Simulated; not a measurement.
# Mg2Ge2O6, r2SCAN: a self-consistent calculation at fixed positions

Program: an electronic-structure code (development build), plane waves with its own PAW datasets. The cell is a slab in vacuum. It was generated, and needn't be a real material.

## Input

Lengths are in Å, energies in eV and positions fractional. Keys for the starting density, mixing and convergence are left out.

```yaml
crystal:
  lattice:
    - [8.812806, 0.0, 0.0]
    - [1.53822, -5.354144, 0.0]
    - [0.0, 0.0, 19.13621228]
  atoms:
    - { symbol: Mg, position: [0.710025, 0.216919, 0.53458332] }
    - { symbol: Mg, position: [0.026136, 0.167647, 0.55581596] }
    - { symbol: Ge, position: [0.32218, 0.548487, 0.48523438] }
    - { symbol: Ge, position: [0.983393, 0.611585, 0.48609058] }
    - { symbol: O, position: [0.782141, 0.832184, 0.4918756] }
    - { symbol: O, position: [0.392244, 0.806371, 0.47756126] }
    - { symbol: O, position: [0.092876, 0.773193, 0.48223593] }
    - { symbol: O, position: [0.509475, 0.316698, 0.44418404] }
    - { symbol: O, position: [0.872568, 0.316963, 0.46088462] }
    - { symbol: O, position: [0.165213, 0.353275, 0.47818927] }
kpoints:
  mp_grid: { grid: [2, 4, 1], shift: [0.0, 0.0, 0.0] }
magnetization:
  spin_polarized: false
scf:
  occupations: { method: methfessel_paxton, width: 0.0675 }
  lower_state_search: "off"
hamiltonian:
  pseudopotentials: { kind: paw }
  xc: r2scan
efield:
  axis: 3
  dipole_correction: true
basis:
  ecutwfc: 500
```

## Result

- Free energy: -15857.0852 eV per cell, -1585.7085 eV per atom (its zero depends on the PAW datasets)
- Energy extrapolated to zero smearing: -15857.0837 eV per cell
- Valence electrons: 84
- k-points at the start of the run: 6
- Spin: not polarised

Electrons near each atom are the smooth valence density's integral over a sphere (radii in Å: Mg 1.40, Ge 1.40, O 0.95). The spheres may overlap, only waves up to 11 Å⁻¹ are summed, and the values aren't ionic charges.

| Atom | Electrons |
|---|---|
| Mg 1 | 8.72 |
| Mg 2 | 8.71 |
| Ge 3 | 13.64 |
| Ge 4 | 15.09 |
| O 5 | 5.53 |
| O 6 | 5.53 |
| O 7 | 6.03 |
| O 8 | 5.40 |
| O 9 | 5.44 |
| O 10 | 5.66 |

Long-wave Fourier components of the smooth valence density, as the integral over the cell of the density times exp(-iG·r), in electrons:

| h k l | d, Å | Re | Im |
|---|---|---|---|
| 0 0 1 | 19.136 | -81.5 | -3.44 |
| 0 0 2 | 9.568 | 74.5 | 6.85 |
| 1 0 0 | 8.470 | 16.7 | -4.35 |
| 1 0 1 | 7.745 | -18.6 | 7.20 |
| 1 0 -1 | 7.745 | -13.7 | 1.71 |
| 0 0 3 | 6.379 | -64.3 | -10.1 |
| 1 0 2 | 6.342 | 19.6 | -9.51 |
| 1 0 -2 | 6.342 | 10.2 | 0.03 |
| 0 1 0 | 5.354 | -16.6 | -3.31 |
| 1 1 0 | 5.224 | 9.09 | 13.6 |
| 0 1 1 | 5.156 | 19.6 | 7.09 |
| 0 1 -1 | 5.156 | 13.4 | -2.51 |
| 1 0 3 | 5.095 | -19.9 | 10.7 |
| 1 0 -3 | 5.095 | -6.23 | -0.47 |

This state isn't known to be the ground state.
